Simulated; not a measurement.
# P2Fe2Se6Pd2Si2Dy, PBE: a self-consistent calculation at fixed positions

Program: an electronic-structure code (development build), plane waves with its own PAW datasets. The cell is a stack of two films. It was generated, and needn't be a real material.

## Input

Lengths are in Å, energies in eV and positions fractional. Keys for the starting density, mixing and convergence are left out.

```yaml
crystal:
  lattice:
    - [6.140016, -0.040427, -0.103769]
    - [-3.06795, 5.324231, 0.110436]
    - [-0.177786, 0.116613, 10.145972]
  atoms:
    - { symbol: P, position: [0.409338, 0.83745, 0.467038] }
    - { symbol: Fe, position: [0.729073, 0.520112, 0.337771] }
    - { symbol: Fe, position: [0.075904, 0.189886, 0.347435] }
    - { symbol: Se, position: [0.407055, 0.497735, 0.516395] }
    - { symbol: Se, position: [0.775009, 0.203699, 0.516512] }
    - { symbol: Se, position: [0.077821, 0.87617, 0.514132] }
    - { symbol: P, position: [0.405645, 0.851722, 0.235762] }
    - { symbol: Se, position: [0.425726, 0.185646, 0.160283] }
    - { symbol: Se, position: [0.08422, 0.525246, 0.17837] }
    - { symbol: Se, position: [0.744476, 0.861912, 0.170085] }
    - { symbol: Pd, position: [0.529408, 0.434362, 0.768872] }
    - { symbol: Pd, position: [0.022126, 0.943826, 0.76267] }
    - { symbol: Si, position: [0.147455, 0.326788, 0.900339] }
    - { symbol: Si, position: [0.934977, 0.560846, 0.904306] }
    - { symbol: Dy, position: [0.532811, 0.948333, 0.905464] }
kpoints:
  mp_grid: { grid: [4, 4, 2], shift: [0.5, 0.5, 0.5] }
magnetization:
  spin_polarized: false
scf:
  occupations: { method: fermi_dirac }
  lower_state_search: "off"
hamiltonian:
  pseudopotentials: { kind: paw }
  xc: pbe
basis:
  ecutwfc: 420
```

## Result

- Free energy: -69104.6153 eV per cell, -4606.9744 eV per atom (its zero depends on the PAW datasets)
- Energy extrapolated to zero smearing: -69103.9821 eV per cell
- Valence electrons: 202
- k-points at the start of the run: 16
- Spin: not polarised

Electrons near each atom are the smooth valence density's integral over a sphere (radii in Å: P 1.39, Fe 1.40, Se 1.40, Pd 1.40, Si 1.40, Dy 1.40). The spheres may overlap, only waves up to 11 Å⁻¹ are summed, and the values aren't ionic charges.

| Atom | Electrons |
|---|---|
| P 1 | 5.02 |
| Fe 2 | 15.24 |
| Fe 3 | 15.36 |
| Se 4 | 15.16 |
| Se 5 | 14.95 |
| Se 6 | 15.07 |
| P 7 | 5.42 |
| Se 8 | 15.15 |
| Se 9 | 15.21 |
| Se 10 | 15.13 |
| Pd 11 | 17.17 |
| Pd 12 | 17.20 |
| Si 13 | 3.16 |
| Si 14 | 3.15 |
| Dy 15 | 17.77 |

Long-wave Fourier components of the smooth valence density, as its integral over the cell times exp(-iG·r), in electrons:

| h k l | d, Å | Re | Im |
|---|---|---|---|
| 0 0 1 | 10.140 | -19.6 | -17.9 |
| 1 -1 0 | 5.325 | 20.8 | -8.07 |
| 0 1 0 | 5.303 | 8.24 | -6.30 |
| 1 0 0 | 5.299 | -5.30 | 6.95 |
| 0 0 2 | 5.070 | -14.9 | 9.99 |
| 1 -1 -1 | 4.796 | -27.0 | -6.56 |
| 0 1 1 | 4.743 | 7.18 | 21.7 |
| 1 0 -1 | 4.732 | -21.6 | 12.4 |
| 1 0 1 | 4.661 | -15.7 | -10.7 |
| 0 1 -1 | 4.657 | 19.6 | -2.06 |
| 1 -1 1 | 4.637 | -9.39 | 16.5 |
| 1 -1 -2 | 3.749 | -25.4 | 13.5 |
| 0 1 2 | 3.706 | 13.5 | 2.44 |
| 1 0 -2 | 3.698 | 0.37 | -2.71 |

This state isn't known to be the ground state.
